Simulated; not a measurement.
# NaF6P, PBE: a self-consistent calculation at fixed positions

Program: an electronic-structure code (development build), plane waves with its own PAW datasets. The cell is strained, with displaced atoms. It was generated, and needn't be a real material.

## Input

Lengths are in Å, energies in eV and positions fractional. Keys for the starting density, mixing and convergence are left out.

```yaml
crystal:
  lattice:
    - [-0.065233, 3.853607, 3.950741]
    - [3.822756, 0.009652, 3.875856]
    - [3.889854, 3.845819, -0.057446]
  atoms:
    - { symbol: Na, position: [0.50554, 0.492746, 0.497365] }
    - { symbol: F, position: [0.778129, 0.209859, 0.209431] }
    - { symbol: F, position: [0.218692, 0.774203, 0.211494] }
    - { symbol: F, position: [0.200294, 0.789309, 0.810762] }
    - { symbol: F, position: [0.805354, 0.192075, 0.80668] }
    - { symbol: F, position: [0.203302, 0.196426, 0.80075] }
    - { symbol: F, position: [0.806806, 0.781017, 0.214494] }
    - { symbol: P, position: [0.976581, 0.020491, 0.004556] }
kpoints:
  mp_grid: { grid: [4, 4, 4], shift: [0.5, 0.0, 0.5] }
magnetization:
  spin_polarized: false
scf:
  occupations: { method: fermi_dirac }
  lower_state_search: "off"
hamiltonian:
  pseudopotentials: { kind: paw }
  xc: pbe
basis:
  ecutwfc: 420
```

## Result

- Free energy: -7096.1650 eV per cell, -887.0206 eV per atom (its zero depends on the PAW datasets)
- Energy extrapolated to zero smearing: -7096.1650 eV per cell
- Valence electrons: 56
- k-points at the start of the run: 32
- Spin: not polarised

Electrons near each atom are the smooth valence density's integral over a sphere (radii in Å: Na 1.40, F 0.96, P 1.39). The spheres may overlap, only waves up to 11 Å⁻¹ are summed, and the values aren't ionic charges.

| Atom | Electrons |
|---|---|
| Na 1 | 8.33 |
| F 2 | 6.90 |
| F 3 | 6.79 |
| F 4 | 6.84 |
| F 5 | 7.01 |
| F 6 | 6.86 |
| F 7 | 6.85 |
| P 8 | 12.05 |

Long-wave Fourier components of the smooth valence density, as its integral over the cell times exp(-iG·r), in electrons:

| h k l | d, Å | Re | Im |
|---|---|---|---|
| 1 0 0 | 4.549 | 5.63 | 0.29 |
| 0 0 1 | 4.537 | 6.21 | -0.87 |
| 1 1 1 | 4.450 | 6.97 | -0.35 |
| 0 1 0 | 4.436 | 4.70 | 0.12 |
| 1 1 0 | 3.940 | 23.7 | 0.95 |
| 0 1 1 | 3.887 | 23.4 | 1.61 |
| 1 0 1 | 3.845 | 23.4 | 0.57 |
| 1 0 -1 | 2.815 | 0.61 | -1.64 |
| 2 1 1 | 2.758 | 0.95 | 2.14 |
| 0 1 -1 | 2.746 | 0.29 | -1.77 |
| 1 1 2 | 2.734 | 1.09 | 0.87 |
| 1 -1 0 | 2.733 | -0.18 | -0.22 |
| 1 2 1 | 2.722 | 0.47 | 0.51 |
| 2 1 0 | 2.393 | -7.86 | 0.44 |

This state isn't known to be the ground state.
